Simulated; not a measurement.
# Sr5F4, revPBE0: a self-consistent calculation at fixed positions

Program: an electronic-structure code (development build), plane waves with its own PAW datasets. The system is an isolated atom, molecule or cluster in a periodic box.

## Input

Lengths are in Å, energies in eV and positions fractional. Keys for the starting density, mixing and convergence are left out.

```yaml
crystal:
  lattice:
    - [13.009231, 0.0, 0.0]
    - [0.0, 11.021233, 0.0]
    - [0.0, 0.0, 13.253908]
  atoms:
    - { symbol: Sr, position: [0.459503582, 0.486350917, 0.465634622] }
    - { symbol: F, position: [0.401759968, 0.672664593, 0.402440656] }
    - { symbol: F, position: [0.601740501, 0.595615585, 0.388614211] }
    - { symbol: F, position: [0.581820155, 0.518733978, 0.587922061] }
    - { symbol: F, position: [0.384695763, 0.604257913, 0.597864079] }
    - { symbol: Sr, position: [0.509465112, 0.623045048, 0.727805581] }
    - { symbol: Sr, position: [0.644304298, 0.327335407, 0.658317312] }
    - { symbol: Sr, position: [0.277313834, 0.648014906, 0.272194419] }
    - { symbol: Sr, position: [0.722686166, 0.621477578, 0.528033688] }
kpoints:
  mp_grid: { grid: [1, 1, 1], shift: [0, 0, 0] }
magnetization:
  spin_polarized: false
scf:
  occupations: { method: fermi_dirac }
hamiltonian:
  pseudopotentials: { kind: paw }
  xc: revpbe0
basis:
  ecutwfc: 420
```

## Result

- Free energy: -20992.8780 eV per cell, -2332.5420 eV per atom (its zero depends on the PAW datasets)
- Valence electrons: 78
- k-points at the start of the run: 1
- Spin: not polarised

Electrons near each atom are the smooth valence density's integral over a sphere (radii in Å: Sr 1.40, F 0.96). The spheres may overlap, only waves up to 11 Å⁻¹ are summed, and the values aren't ionic charges.

| Atom | Electrons |
|---|---|
| Sr 1 | 8.06 |
| F 2 | 6.73 |
| F 3 | 6.72 |
| F 4 | 6.82 |
| F 5 | 6.73 |
| Sr 6 | 7.97 |
| Sr 7 | 7.94 |
| Sr 8 | 7.92 |
| Sr 9 | 7.98 |

Long-wave Fourier components of the smooth valence density, as its integral over the cell times exp(-iG·r), in electrons:

| h k l | d, Å | Re | Im |
|---|---|---|---|
| 0 0 1 | 13.254 | -48.8 | 6.45 |
| 1 0 0 | 13.009 | -50.0 | 4.34 |
| 0 1 0 | 11.021 | -53.4 | 26.4 |
| 1 0 1 | 9.284 | 16.8 | -17.2 |
| 1 0 -1 | 9.284 | 48.7 | 1.46 |
| 0 1 1 | 8.474 | 44.9 | -19.9 |
| 0 1 -1 | 8.474 | 26.4 | -10.3 |
| 1 1 0 | 8.409 | 46.0 | -18.5 |
| 1 -1 0 | 8.409 | 26.3 | 11.1 |
| 1 1 1 | 7.101 | -20.4 | 18.4 |
| 1 1 -1 | 7.101 | -32.4 | 10.1 |
| 1 -1 1 | 7.101 | -13.8 | 5.61 |
| 1 -1 -1 | 7.101 | -33.1 | -11.6 |
| 0 0 2 | 6.627 | 4.78 | -6.40 |

This state isn't known to be the ground state.
